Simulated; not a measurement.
# PrSe2Rb, r2SCAN: a self-consistent calculation at fixed positions

Program: an electronic-structure code (development build), plane waves with its own PAW datasets. The cell is a known structure type with other elements put in, at an estimated volume. It was generated, and needn't be a real material.

## Input

Lengths are in Å, energies in eV and positions fractional. Keys for the starting density, mixing and convergence are left out.

```yaml
crystal:
  lattice:
    - [4.335724, 0.0, 0.0]
    - [-2.167862, 3.754854, 0.0]
    - [-2.167862, 1.251618, 7.839771]
  atoms:
    - { symbol: Pr, position: [0.5, 0.5, 0.5] }
    - { symbol: Se, position: [0.2329, 0.7671, 0.6987] }
    - { symbol: Se, position: [0.7671, 0.2329, 0.3013] }
    - { symbol: Rb, position: [0.0, 0.0, 0.0] }
kpoints:
  mp_grid: { grid: [5, 5, 3], shift: [0.5, 0.5, 0.5] }
magnetization:
  spin_polarized: false
scf:
  occupations: { method: methfessel_paxton, width: 0.0192 }
  lower_state_search: standard
hamiltonian:
  pseudopotentials: { kind: paw }
  xc: r2scan
basis:
  ecutwfc: 500
```

## Result

- Free energy: -21189.3515 eV per cell, -5297.3379 eV per atom (its zero depends on the PAW datasets)
- Energy extrapolated to zero smearing: -21189.3517 eV per cell
- Valence electrons: 54
- k-points at the start of the run: 24
- Spin: not polarised

Electrons near each atom are the smooth valence density's integral over a sphere (radii in Å: Pr 1.40, Se 1.40, Rb 1.40). The spheres may overlap, only waves up to 11 Å⁻¹ are summed, and the values aren't ionic charges.

| Atom | Electrons |
|---|---|
| Pr 1 | 10.32 |
| Se 2 | 15.14 |
| Se 3 | 15.14 |
| Rb 4 | 7.45 |

Long-wave Fourier components of the smooth valence density, as its integral over the cell times exp(-iG·r), in electrons:

| h k l | d, Å | Re | Im |
|---|---|---|---|
| 0 0 1 | 7.840 | -13.0 | 0.00 |
| 0 0 2 | 3.920 | -7.30 | 0.00 |
| 0 1 0 | 3.708 | 0.78 | 0.00 |
| 1 0 0 | 3.708 | 0.78 | 0.00 |
| 1 -1 -1 | 3.708 | 0.78 | 0.00 |
| 0 1 1 | 3.577 | -11.8 | 0.00 |
| 1 0 -1 | 3.577 | -11.8 | 0.00 |
| 1 -1 0 | 3.577 | -11.8 | 0.00 |
| 0 1 -1 | 3.165 | 31.1 | 0.00 |
| 1 0 1 | 3.165 | 31.1 | 0.00 |
| 1 -1 -2 | 3.165 | 31.1 | 0.00 |
| 0 1 2 | 2.935 | 9.66 | 0.00 |
| 1 0 -2 | 2.935 | 9.66 | 0.00 |
| 1 -1 1 | 2.935 | 9.66 | 0.00 |

This state isn't known to be the ground state.
